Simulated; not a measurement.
# Br6TeRb2, r2SCAN: a self-consistent calculation at fixed positions

Program: an electronic-structure code (development build), plane waves with its own PAW datasets. The cell is a known structure type with other elements put in, at an estimated volume. It was generated, and needn't be a real material.

## Input

Lengths are in Å, energies in eV and positions fractional. Keys for the starting density, mixing and convergence are left out.

```yaml
crystal:
  lattice:
    - [0.0, 5.534497, 5.534497]
    - [5.534497, 0.0, 5.534497]
    - [5.534497, 5.534497, 0.0]
  atoms:
    - { symbol: Br, position: [0.7518, 0.2482, 0.2482] }
    - { symbol: Br, position: [0.2482, 0.7518, 0.2482] }
    - { symbol: Br, position: [0.2482, 0.7518, 0.7518] }
    - { symbol: Br, position: [0.7518, 0.2482, 0.7518] }
    - { symbol: Br, position: [0.2482, 0.2482, 0.7518] }
    - { symbol: Br, position: [0.7518, 0.7518, 0.2482] }
    - { symbol: Te, position: [0.0, 0.0, 0.0] }
    - { symbol: Rb, position: [0.25, 0.25, 0.25] }
    - { symbol: Rb, position: [0.75, 0.75, 0.75] }
kpoints:
  mp_grid: { grid: [3, 3, 3], shift: [0.0, 0.0, 0.0] }
magnetization:
  spin_polarized: false
scf:
  occupations: { method: gaussian, width: 0.0125 }
  lower_state_search: "off"
hamiltonian:
  pseudopotentials: { kind: paw }
  xc: r2scan
basis:
  ecutwfc: 500
```

## Result

- Free energy: -30318.6061 eV per cell, -3368.7340 eV per atom (its zero depends on the PAW datasets)
- Energy extrapolated to zero smearing: -30318.6061 eV per cell
- Valence electrons: 76
- k-points at the start of the run: 4
- Spin: not polarised

Electrons near each atom are the smooth valence density's integral over a sphere (radii in Å: Br 1.40, Te 1.40, Rb 1.40). The spheres may overlap, only waves up to 11 Å⁻¹ are summed, and the values aren't ionic charges.

| Atom | Electrons |
|---|---|
| Br 1 | 6.05 |
| Br 2 | 6.05 |
| Br 3 | 6.05 |
| Br 4 | 6.05 |
| Br 5 | 6.05 |
| Br 6 | 6.05 |
| Te 7 | 13.75 |
| Rb 8 | 7.43 |
| Rb 9 | 7.43 |

Long-wave Fourier components of the smooth valence density, as its integral over the cell times exp(-iG·r), in electrons:

| h k l | d, Å | Re | Im |
|---|---|---|---|
| 0 0 1 | 6.391 | 14.1 | 0.00 |
| 0 1 0 | 6.391 | 14.1 | 0.00 |
| 1 0 0 | 6.391 | 14.1 | 0.00 |
| 1 1 1 | 6.391 | 14.1 | 0.00 |
| 0 1 1 | 5.535 | 10.4 | 0.00 |
| 1 0 1 | 5.535 | 10.4 | 0.00 |
| 1 1 0 | 5.535 | 10.4 | 0.00 |
| 0 1 -1 | 3.913 | 13.5 | 0.00 |
| 1 0 -1 | 3.913 | 13.5 | 0.00 |
| 1 1 2 | 3.913 | 13.5 | 0.00 |
| 1 2 1 | 3.913 | 13.5 | 0.00 |
| 1 -1 0 | 3.913 | 13.5 | 0.00 |
| 2 1 1 | 3.913 | 13.5 | 0.00 |
| 0 1 2 | 3.337 | 9.91 | 0.00 |

This state isn't known to be the ground state.
